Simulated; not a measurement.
# H2HfBe8, a composed functional: a self-consistent calculation at fixed positions

Program: an electronic-structure code (development build), plane waves with its own PAW datasets. The cell is a stack of two films. It was generated, and needn't be a real material.

## Input

Lengths are in Å, energies in eV and positions fractional. Keys for the starting density, mixing and convergence are left out.

```yaml
crystal:
  lattice:
    - [3.478375, 0.002, -0.009924]
    - [-0.725977, 2.67529, 0.00642]
    - [-0.031231, 0.017905, 11.027866]
  atoms:
    - { symbol: H, position: [0.38005, 0.317601, 0.199161] }
    - { symbol: H, position: [0.627816, 0.01014, 0.068154] }
    - { symbol: Hf, position: [0.010316, 0.686237, 0.139219] }
    - { symbol: Be, position: [0.89937, 0.522499, 0.409488] }
    - { symbol: Be, position: [0.923343, 0.020661, 0.57972] }
    - { symbol: Be, position: [0.863514, 0.556241, 0.755578] }
    - { symbol: Be, position: [0.913146, 0.11133, 0.921898] }
    - { symbol: Be, position: [0.432316, 0.112711, 0.347561] }
    - { symbol: Be, position: [0.406193, 0.559527, 0.52094] }
    - { symbol: Be, position: [0.419058, 0.055128, 0.710371] }
    - { symbol: Be, position: [0.421502, 0.573728, 0.85659] }
kpoints:
  mp_grid: { grid: [5, 7, 2], shift: [0.5, 0.0, 0.0] }
magnetization:
  spin_polarized: false
scf:
  occupations: { method: fermi_dirac, width: 0.0324 }
  lower_state_search: "off"
hamiltonian:
  pseudopotentials: { kind: paw }
  xc: { exchange: { pbe: 0.17, rpbe: 0.83 }, correlation: pbe }
total_charge: -2
basis:
  ecutwfc: 420
```

## Result

- Free energy: -16488.7143 eV per cell, -1498.9740 eV per atom (its zero depends on the PAW datasets)
- Energy extrapolated to zero smearing: -16488.7066 eV per cell
- Valence electrons: 46
- k-points at the start of the run: 36
- Spin: not polarised

Electrons near each atom are the smooth valence density's integral over a sphere (radii in Å: H 0.66, Hf 1.40, Be 1.31). The spheres may overlap, only waves up to 11 Å⁻¹ are summed, and the values aren't ionic charges.

| Atom | Electrons |
|---|---|
| H 1 | 0.75 |
| H 2 | 0.72 |
| Hf 3 | 24.44 |
| Be 4 | 2.38 |
| Be 5 | 2.33 |
| Be 6 | 2.55 |
| Be 7 | 2.20 |
| Be 8 | 2.18 |
| Be 9 | 2.35 |
| Be 10 | 2.47 |
| Be 11 | 2.49 |

Long-wave Fourier components of the smooth valence density, as its integral over the cell times exp(-iG·r), in electrons:

| h k l | d, Å | Re | Im |
|---|---|---|---|
| 0 0 1 | 11.028 | 13.6 | -16.0 |
| 0 0 2 | 5.514 | -4.12 | -20.4 |
| 0 0 3 | 3.676 | -17.6 | -10.2 |
| 1 0 0 | 3.357 | 17.4 | -0.84 |
| 1 0 -1 | 3.216 | 12.7 | 12.9 |
| 1 0 1 | 3.208 | 9.93 | -13.6 |
| 1 0 -2 | 2.874 | -1.17 | 17.2 |
| 1 0 2 | 2.862 | -3.44 | -15.3 |
| 0 0 4 | 2.757 | -15.6 | 5.63 |
| 0 1 0 | 2.676 | -6.13 | 13.9 |
| 0 1 1 | 2.602 | 6.98 | 13.5 |
| 0 1 -1 | 2.598 | -13.5 | 4.33 |
| 1 0 -3 | 2.485 | -13.1 | 8.46 |
| 1 0 3 | 2.473 | -12.5 | -5.69 |

This state isn't known to be the ground state.
